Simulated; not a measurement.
# OCo, r2SCAN: a self-consistent calculation at fixed positions

Program: an electronic-structure code (development build), plane waves with its own PAW datasets. The cell is a known structure type with other elements put in, then strained and with its atoms displaced. It was generated, and needn't be a real material.

## Input

Lengths are in Å, energies in eV and positions fractional. Keys for the starting density, mixing and convergence are left out.

```yaml
crystal:
  lattice:
    - [2.843007, 0.018124, -0.028417]
    - [0.018124, 2.868744, 0.011134]
    - [-0.028417, 0.011134, 2.822752]
  atoms:
    - { symbol: O, position: [0.995602, 0.002943, 0.998626] }
    - { symbol: Co, position: [0.499302, 0.484173, 0.496536] }
kpoints:
  mp_grid: { grid: [6, 6, 6], shift: [0.5, 0.5, 0.0] }
magnetization:
  spin_polarized: true
scf:
  occupations: { method: cold, width: 0.0568 }
hamiltonian:
  pseudopotentials: { kind: paw }
  xc: r2scan
basis:
  ecutwfc: 500
```

## Result

- Free energy: -5698.1522 eV per cell, -2849.0761 eV per atom (its zero depends on the PAW datasets)
- Energy extrapolated to zero smearing: -5698.1522 eV per cell
- Valence electrons: 23
- k-points at the start of the run: 108
- Spin: collinear
- Total spin moment of the cell: about 3.0 μB

Electrons near each atom are the smooth valence density's integral over a sphere (radii in Å: O 0.95, Co 1.39). The spheres may overlap, only waves up to 11 Å⁻¹ are summed, and the values aren't ionic charges. The spin moments are the program's own, from other spheres that don't overlap.

| Atom | Electrons | Spin moment, μB |
|---|---|---|
| O 1 | 5.51 | 0.33 |
| Co 2 | 15.69 | 2.63 |

Long-wave Fourier components of the smooth valence density, as its integral over the cell times exp(-iG·r), in electrons:

| h k l | d, Å | Re | Im |
|---|---|---|---|
| 0 1 0 | 2.869 | -7.72 | -1.29 |
| 1 0 0 | 2.842 | -7.75 | 0.07 |
| 0 0 1 | 2.822 | -7.73 | -0.23 |
| 1 1 0 | 2.032 | 12.7 | 1.04 |
| 1 0 -1 | 2.023 | 12.7 | -0.11 |
| 0 1 1 | 2.020 | 12.6 | 1.14 |
| 1 -1 0 | 2.006 | 12.6 | -0.78 |
| 0 1 -1 | 2.004 | 12.6 | 0.67 |
| 1 0 1 | 1.983 | 12.4 | 0.35 |
| 1 1 -1 | 1.656 | -5.86 | -0.66 |
| 1 -1 -1 | 1.651 | -5.82 | 1.01 |
| 1 1 1 | 1.642 | -5.79 | -0.96 |
| 1 -1 1 | 1.620 | -5.77 | 0.68 |
| 0 2 0 | 1.434 | 8.30 | 1.30 |

This state isn't known to be the ground state.
